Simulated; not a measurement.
# Bi2O2V2, PBE with spin-orbit coupling: a self-consistent calculation at fixed positions

Program: an electronic-structure code (development build), plane waves with its own PAW datasets. The cell is a known structure type with other elements put in, at an estimated volume. It was generated, and needn't be a real material.

## Input

Lengths are in Å, energies in eV and positions fractional. Keys for the starting density, mixing and convergence are left out.

```yaml
crystal:
  lattice:
    - [3.674576, 0.0, 0.0]
    - [0.0, 3.674576, 0.0]
    - [0.0, 0.0, 6.959125]
  atoms:
    - { symbol: Bi, position: [0.0, 0.5, 0.17] }
    - { symbol: Bi, position: [0.5, 0.0, 0.83] }
    - { symbol: O, position: [0.0, 0.0, 0.0] }
    - { symbol: O, position: [0.5, 0.5, 0.0] }
    - { symbol: V, position: [0.0, 0.5, 0.645], spin: 2, spin_axis: [-0.02474, 0.733, 0.67978] }
    - { symbol: V, position: [0.5, 0.0, 0.355], spin: 2, spin_axis: [-0.02474, 0.733, 0.67978] }
kpoints:
  mp_grid: { grid: [5, 5, 3], shift: [0.0, 0.0, 0.0] }
magnetization:
  noncollinear: true
  spin_orbit: true
scf:
  occupations: { method: gaussian, width: 0.1352 }
hamiltonian:
  pseudopotentials: { kind: paw_fr }
  xc: pbe
basis:
  ecutwfc: 420
```

## Result

- Free energy: -31827.1703 eV per cell, -5304.5284 eV per atom (its zero depends on the PAW datasets)
- Energy extrapolated to zero smearing: -31827.1425 eV per cell
- Valence electrons: 68
- k-points at the start of the run: 75 (the crystal's symmetry wasn't imposed)
- Spin: spinor wavefunctions
- Total spin moment of the cell: about (0.0, 0.0, 0.0) μB

Electrons near each atom are the smooth valence density's integral over a sphere (radii in Å: Bi 1.40, O 0.95, V 1.40). The spheres may overlap, only waves up to 11 Å⁻¹ are summed, and the values aren't ionic charges. The spin moments are the program's own, under a smooth weight round each atom that overlaps its neighbours', so an atom can show some of a neighbour's spin and they needn't add up to the total.

| Atom | Electrons | Spin moment (x, y, z), μB |
|---|---|---|
| Bi 1 | 13.16 | 0.00, 0.00, 0.03 |
| Bi 2 | 13.16 | 0.00, 0.00, -0.03 |
| O 3 | 5.79 | 0.00, 0.00, 0.00 |
| O 4 | 5.79 | 0.00, 0.00, 0.00 |
| V 5 | 11.89 | 0.00, 0.00, -2.28 |
| V 6 | 11.89 | 0.00, 0.00, 2.28 |

Long-wave Fourier components of the smooth valence density, as its integral over the cell times exp(-iG·r), in electrons:

| h k l | d, Å | Re | Im |
|---|---|---|---|
| 0 0 1 | 6.959 | 9.33 | 0.00 |
| 0 0 2 | 3.480 | -4.73 | 0.00 |
| 0 1 1 | 3.249 | 0.00 | 1.09 |
| 0 1 -1 | 3.249 | 0.00 | -1.09 |
| 1 0 1 | 3.249 | 0.00 | -1.09 |
| 1 0 -1 | 3.249 | 0.00 | 1.09 |
| 1 1 0 | 2.598 | -20.1 | 0.00 |
| 1 -1 0 | 2.598 | -20.1 | 0.00 |
| 0 1 2 | 2.527 | 0.00 | 24.9 |
| 0 1 -2 | 2.527 | 0.00 | -24.9 |
| 1 0 2 | 2.527 | 0.00 | -24.9 |
| 1 0 -2 | 2.527 | 0.00 | 24.9 |
| 1 1 1 | 2.434 | 10.4 | 0.00 |
| 1 1 -1 | 2.434 | 10.4 | 0.00 |

This state isn't known to be the ground state.
